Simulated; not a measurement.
# Tl2Ir, r2SCAN: a self-consistent calculation at fixed positions

Program: an electronic-structure code (development build), plane waves with its own PAW datasets. The cell is a known structure type with other elements put in, at an estimated volume. It was generated, and needn't be a real material.

## Input

Lengths are in Å, energies in eV and positions fractional. Keys for the starting density, mixing and convergence are left out.

```yaml
crystal:
  lattice:
    - [2.004831, 3.472468, 0.0]
    - [-2.004831, 3.472468, 0.0]
    - [0.0, 0.0, 5.035831]
  atoms:
    - { symbol: Tl, position: [0.3333, 0.3334, 0.5] }
    - { symbol: Tl, position: [0.6666, 0.6667, 0.5] }
    - { symbol: Ir, position: [0.0, 0.0, 0.0] }
kpoints:
  mp_grid: { grid: [5, 5, 4], shift: [0.0, 0.0, 0.0] }
magnetization:
  spin_polarized: false
scf:
  occupations: { method: methfessel_paxton, width: 0.0187 }
  lower_state_search: "off"
hamiltonian:
  pseudopotentials: { kind: paw }
  xc: r2scan
basis:
  ecutwfc: 500
```

## Result

- Free energy: -34856.2153 eV per cell, -11618.7384 eV per atom (its zero depends on the PAW datasets)
- Energy extrapolated to zero smearing: -34856.2153 eV per cell
- Valence electrons: 43
- k-points at the start of the run: 27
- Spin: not polarised

Electrons near each atom are the smooth valence density's integral over a sphere (radii in Å: Tl 1.40, Ir 1.40). The spheres may overlap, only waves up to 11 Å⁻¹ are summed, and the values aren't ionic charges.

| Atom | Electrons |
|---|---|
| Tl 1 | 12.05 |
| Tl 2 | 12.05 |
| Ir 3 | 15.49 |

Long-wave Fourier components of the smooth valence density, as its integral over the cell times exp(-iG·r), in electrons:

| h k l | d, Å | Re | Im |
|---|---|---|---|
| 0 0 1 | 5.036 | -6.17 | 0.00 |
| 0 1 0 | 3.473 | 3.41 | 0.00 |
| 1 0 0 | 3.473 | 3.41 | 0.00 |
| 1 1 0 | 3.473 | 3.41 | 0.00 |
| 0 1 1 | 2.859 | 16.0 | 0.00 |
| 0 1 -1 | 2.859 | 16.0 | 0.00 |
| 1 0 1 | 2.859 | 16.0 | 0.00 |
| 1 0 -1 | 2.859 | 16.0 | 0.00 |
| 1 1 1 | 2.859 | 16.0 | 0.00 |
| 1 1 -1 | 2.859 | 16.0 | 0.00 |
| 0 0 2 | 2.518 | 19.3 | 0.00 |
| 0 1 2 | 2.038 | 1.94 | 0.00 |
| 0 1 -2 | 2.038 | 1.94 | 0.00 |
| 1 0 2 | 2.038 | 1.94 | 0.00 |

This state isn't known to be the ground state.
